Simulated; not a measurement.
# Se4Pd2O10, a composed functional: a self-consistent calculation at fixed positions

Program: an electronic-structure code (development build), plane waves with its own PAW datasets. The cell is a slab in vacuum. It was generated, and needn't be a real material.

## Input

Lengths are in Å, energies in eV and positions fractional. Keys for the starting density, mixing and convergence are left out.

```yaml
crystal:
  lattice:
    - [7.141829, 0.0, 0.0]
    - [2.106241, -6.235916, 0.0]
    - [0.0, 0.0, 21.05203383]
  atoms:
    - { symbol: Se, position: [0.365442, 0.625141, 0.43668898] }
    - { symbol: Se, position: [0.218826, 0.090229, 0.5061926] }
    - { symbol: Se, position: [0.698043, 0.140475, 0.4719691] }
    - { symbol: Se, position: [0.840057, 0.709249, 0.40376146] }
    - { symbol: Pd, position: [0.567322, 0.70878, 0.56233742] }
    - { symbol: Pd, position: [0.090541, 0.692438, 0.56549356] }
    - { symbol: O, position: [0.551925, 0.574899, 0.48564866] }
    - { symbol: O, position: [0.075326, 0.991526, 0.54807434] }
    - { symbol: O, position: [0.503632, 0.216683, 0.42364451] }
    - { symbol: O, position: [0.075094, 0.423566, 0.59623854] }
    - { symbol: O, position: [0.295632, 0.877714, 0.44141755] }
    - { symbol: O, position: [0.790244, 0.872537, 0.46196149] }
    - { symbol: O, position: [0.172024, 0.581898, 0.48180262] }
    - { symbol: O, position: [0.427269, 0.006298, 0.54697259] }
    - { symbol: O, position: [0.88598, 0.217922, 0.41778195] }
    - { symbol: O, position: [0.733348, 0.397408, 0.59322747] }
kpoints:
  mp_grid: { grid: [3, 3, 1], shift: [0.0, 0.0, 0.0] }
magnetization:
  spin_polarized: false
scf:
  occupations: { method: fermi_dirac }
  lower_state_search: "off"
hamiltonian:
  pseudopotentials: { kind: paw }
  xc: { exchange: r2scan, correlation: pbesol }
efield:
  axis: 3
  dipole_correction: true
basis:
  ecutwfc: 500
```

## Result

- Free energy: -41593.7802 eV per cell, -2599.6113 eV per atom (its zero depends on the PAW datasets)
- Energy extrapolated to zero smearing: -41593.5854 eV per cell
- Valence electrons: 160
- k-points at the start of the run: 5
- Spin: not polarised

Electrons near each atom are the smooth valence density's integral over a sphere (radii in Å: Se 1.40, Pd 1.40, O 0.95). The spheres may overlap, only waves up to 11 Å⁻¹ are summed, and the values aren't ionic charges.

| Atom | Electrons |
|---|---|
| Se 1 | 17.27 |
| Se 2 | 16.58 |
| Se 3 | 16.36 |
| Se 4 | 15.67 |
| Pd 5 | 17.51 |
| Pd 6 | 17.49 |
| O 7 | 5.94 |
| O 8 | 5.88 |
| O 9 | 5.76 |
| O 10 | 5.39 |
| O 11 | 6.01 |
| O 12 | 6.08 |
| O 13 | 5.74 |
| O 14 | 5.89 |
| O 15 | 5.46 |
| O 16 | 5.29 |

Long-wave Fourier components of the smooth valence density, as its integral over the cell times exp(-iG·r), in electrons:

| h k l | d, Å | Re | Im |
|---|---|---|---|
| 0 0 1 | 21.052 | -147 | -3.64 |
| 0 0 2 | 10.526 | 111 | 5.99 |
| 0 0 3 | 7.017 | -63.7 | -6.43 |
| 1 0 0 | 6.766 | -4.47 | -2.29 |
| 1 0 1 | 6.442 | 13.0 | 7.64 |
| 1 0 -1 | 6.442 | -1.63 | 0.58 |
| 0 1 0 | 6.236 | -0.47 | 31.2 |
| 0 1 1 | 5.979 | -2.82 | -31.3 |
| 0 1 -1 | 5.979 | -1.39 | -23.9 |
| 1 0 2 | 5.692 | -20.8 | -15.3 |
| 1 0 -2 | 5.692 | 3.79 | -1.83 |
| 1 1 0 | 5.556 | 8.84 | -1.50 |
| 1 1 1 | 5.372 | -0.50 | -0.60 |
| 1 1 -1 | 5.372 | -18.7 | 3.95 |

This state isn't known to be the ground state.
